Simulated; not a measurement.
# Ca2Ge2In2, PBEsol: a self-consistent calculation at fixed positions

Program: an electronic-structure code (development build), plane waves with its own PAW datasets. The cell is a known structure type with other elements put in, then strained and with its atoms displaced. It was generated, and needn't be a real material.

## Input

Lengths are in Å, energies in eV and positions fractional. Keys for the starting density, mixing and convergence are left out.

```yaml
crystal:
  lattice:
    - [4.303414, 0.041069, 0.024655]
    - [2.098779, -5.546787, -0.00544]
    - [-0.035089, -0.019621, -6.071255]
  atoms:
    - { symbol: Ca, position: [0.300019, 0.3789, 0.747254] }
    - { symbol: Ca, position: [0.703233, 0.615356, 0.25526] }
    - { symbol: Ge, position: [0.614403, 0.786044, 0.744432] }
    - { symbol: Ge, position: [0.395733, 0.217691, 0.253281] }
    - { symbol: In, position: [0.002647, 0.997579, 0.998405] }
    - { symbol: In, position: [0.019441, 0.99883, 0.496558] }
kpoints:
  mp_grid: { grid: [5, 3, 3], shift: [0.5, 0.5, 0.0] }
magnetization:
  spin_polarized: false
scf:
  occupations: { method: fermi_dirac, width: 0.0282 }
  lower_state_search: "off"
hamiltonian:
  pseudopotentials: { kind: paw }
  xc: pbesol
basis:
  ecutwfc: 420
```

## Result

- Free energy: -23147.7602 eV per cell, -3857.9600 eV per atom (its zero depends on the PAW datasets)
- Energy extrapolated to zero smearing: -23147.7550 eV per cell
- Valence electrons: 74
- k-points at the start of the run: 23
- Spin: not polarised

Electrons near each atom are the smooth valence density's integral over a sphere (radii in Å: Ca 1.40, Ge 1.40, In 1.40). The spheres may overlap, only waves up to 11 Å⁻¹ are summed, and the values aren't ionic charges.

| Atom | Electrons |
|---|---|
| Ca 1 | 8.45 |
| Ca 2 | 8.45 |
| Ge 3 | 12.87 |
| Ge 4 | 12.87 |
| In 5 | 11.46 |
| In 6 | 11.49 |

Long-wave Fourier components of the smooth valence density, as its integral over the cell times exp(-iG·r), in electrons:

| h k l | d, Å | Re | Im |
|---|---|---|---|
| 0 0 1 | 6.071 | -1.12 | -0.13 |
| 0 1 0 | 5.566 | 15.0 | -0.03 |
| 0 1 1 | 4.116 | -12.4 | 0.16 |
| 0 1 -1 | 4.090 | 12.7 | -0.47 |
| 1 0 0 | 4.039 | -2.78 | -0.71 |
| 1 1 0 | 3.988 | -4.76 | -0.36 |
| 1 0 -1 | 3.383 | 2.06 | 0.47 |
| 1 1 -1 | 3.346 | -1.11 | 1.84 |
| 1 0 1 | 3.343 | -0.90 | 0.87 |
| 1 1 1 | 3.320 | 2.41 | 0.35 |
| 0 0 2 | 3.035 | -15.4 | 0.38 |
| 1 -1 0 | 2.837 | 32.0 | -1.59 |
| 1 2 0 | 2.784 | 31.8 | -0.86 |
| 0 2 0 | 2.783 | -1.88 | 0.74 |

This state isn't known to be the ground state.
